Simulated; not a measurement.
# La4Sb4Au4, LDA: a self-consistent calculation at fixed positions

Program: an electronic-structure code (development build), plane waves with its own PAW datasets. The cell matches entry 4123309 of the Crystallography Open Database, at 0.988 times its volume per atom.

## Input

Lengths are in Å, energies in eV and positions fractional. Keys for the starting density, mixing and convergence are left out.

```yaml
crystal:
  lattice:
    - [2.310062, 4.001149, 0.0]
    - [-2.310072, 4.001149, 0.0]
    - [0.0, 0.0, 16.765181]
  atoms:
    - { symbol: La, position: [0.0, 0.0, 0.0] }
    - { symbol: La, position: [0.0, 0.0, 0.5] }
    - { symbol: Sb, position: [0.33333, 0.33334, 0.1128] }
    - { symbol: Sb, position: [0.66667, 0.66666, 0.6128] }
    - { symbol: Sb, position: [0.33333, 0.33334, 0.3872] }
    - { symbol: Sb, position: [0.66667, 0.66666, 0.8872] }
    - { symbol: Au, position: [0.33333, 0.33334, 0.65742] }
    - { symbol: Au, position: [0.66667, 0.66666, 0.15742] }
    - { symbol: Au, position: [0.33333, 0.33334, 0.84258] }
    - { symbol: Au, position: [0.66667, 0.66666, 0.34258] }
    - { symbol: La, position: [0.0, 0.0, 0.25] }
    - { symbol: La, position: [0.0, 0.0, 0.75] }
kpoints:
  mp_grid: { grid: [5, 5, 1], shift: [0.0, 0.0, 0.0] }
magnetization:
  spin_polarized: false
scf:
  occupations: { method: cold, width: 0.0464 }
  lower_state_search: "off"
hamiltonian:
  pseudopotentials: { kind: paw }
  xc: lda
basis:
  ecutwfc: 420
```

## Result

- Free energy: -101119.7315 eV per cell, -8426.6443 eV per atom (its zero depends on the PAW datasets)
- Energy extrapolated to zero smearing: -101119.7314 eV per cell
- Valence electrons: 180
- k-points at the start of the run: 5
- Spin: not polarised

Electrons near each atom are the smooth valence density's integral over a sphere (radii in Å: La 1.40, Sb 1.40, Au 1.40). The spheres may overlap, only waves up to 11 Å⁻¹ are summed, and the values aren't ionic charges.

| Atom | Electrons |
|---|---|
| La 1 | 8.18 |
| La 2 | 8.18 |
| Sb 3 | 13.27 |
| Sb 4 | 13.27 |
| Sb 5 | 13.27 |
| Sb 6 | 13.27 |
| Au 7 | 17.97 |
| Au 8 | 17.97 |
| Au 9 | 17.97 |
| Au 10 | 17.97 |
| La 11 | 8.25 |
| La 12 | 8.25 |

Long-wave Fourier components of the smooth valence density, as its integral over the cell times exp(-iG·r), in electrons:

| h k l | d, Å | Re | Im |
|---|---|---|---|
| 0 0 2 | 8.383 | -19.8 | 0.00 |
| 0 0 4 | 4.191 | -57.5 | 0.00 |
| 1 1 0 | 4.001 | -26.9 | 0.00 |
| 0 1 0 | 4.001 | -26.9 | 0.00 |
| 1 0 0 | 4.001 | -26.9 | 0.00 |
| 1 1 1 | 3.892 | -16.8 | 0.00 |
| 1 1 -1 | 3.892 | 16.8 | 0.00 |
| 1 0 1 | 3.892 | 16.8 | 0.00 |
| 1 0 -1 | 3.892 | -16.8 | 0.00 |
| 0 1 1 | 3.892 | 16.8 | 0.00 |
| 0 1 -1 | 3.892 | -16.8 | 0.00 |
| 1 1 2 | 3.611 | 7.45 | 0.00 |
| 1 1 -2 | 3.611 | 7.45 | 0.00 |
| 0 1 2 | 3.611 | 7.45 | 0.00 |

This state isn't known to be the ground state.
